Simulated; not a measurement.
# Al2InB2, a composed functional: a self-consistent calculation at fixed positions

Program: an electronic-structure code (development build), plane waves with its own PAW datasets. The cell is a known structure type with other elements put in, at an estimated volume. It was generated, and needn't be a real material.

## Input

Lengths are in Å, energies in eV and positions fractional. Keys for the starting density, mixing and convergence are left out.

```yaml
crystal:
  lattice:
    - [3.200361, 0.0, 0.0]
    - [1.60018, -6.02052, 0.0]
    - [0.0, 0.0, -3.233265]
  atoms:
    - { symbol: Al, position: [0.14686, 0.70628, 0.0] }
    - { symbol: Al, position: [0.85314, 0.29372, 0.0] }
    - { symbol: In, position: [0.5, 0.0, 0.5] }
    - { symbol: B, position: [0.29401, 0.41198, 0.5] }
    - { symbol: B, position: [0.70599, 0.58802, 0.5] }
kpoints:
  mp_grid: { grid: [6, 3, 6], shift: [0.5, 0.5, 0.5] }
magnetization:
  spin_polarized: false
scf:
  occupations: { method: cold, width: 0.0249 }
  lower_state_search: "off"
hamiltonian:
  pseudopotentials: { kind: paw }
  xc: { exchange: r2scan, correlation: pbesol }
basis:
  ecutwfc: 500
```

## Result

- Free energy: -7017.5093 eV per cell, -1403.5019 eV per atom (its zero depends on the PAW datasets)
- Energy extrapolated to zero smearing: -7017.5091 eV per cell
- Valence electrons: 25
- k-points at the start of the run: 27
- Spin: not polarised

Electrons near each atom are the smooth valence density's integral over a sphere (radii in Å: Al 1.40, In 1.40, B 1.15). The spheres may overlap, only waves up to 11 Å⁻¹ are summed, and the values aren't ionic charges.

| Atom | Electrons |
|---|---|
| Al 1 | 2.30 |
| Al 2 | 2.30 |
| In 3 | 11.71 |
| B 4 | 2.98 |
| B 5 | 2.98 |

Long-wave Fourier components of the smooth valence density, as its integral over the cell times exp(-iG·r), in electrons:

| h k l | d, Å | Re | Im |
|---|---|---|---|
| 0 1 0 | 6.021 | 5.81 | 0.00 |
| 0 0 1 | 3.233 | -9.86 | 0.00 |
| 1 0 0 | 3.093 | -7.93 | 0.00 |
| 1 1 0 | 3.093 | -7.94 | 0.00 |
| 0 2 0 | 3.010 | 8.03 | 0.00 |
| 0 1 1 | 2.849 | -5.21 | 0.00 |
| 0 1 -1 | 2.849 | -5.21 | 0.00 |
| 1 -1 0 | 2.502 | -4.95 | 0.00 |
| 1 2 0 | 2.502 | -4.94 | 0.00 |
| 1 0 1 | 2.235 | 5.87 | 0.00 |
| 1 0 -1 | 2.235 | 5.87 | 0.00 |
| 1 1 1 | 2.235 | 5.87 | 0.00 |
| 1 1 -1 | 2.235 | 5.87 | 0.00 |
| 0 2 1 | 2.203 | -5.86 | 0.00 |

This state isn't known to be the ground state.
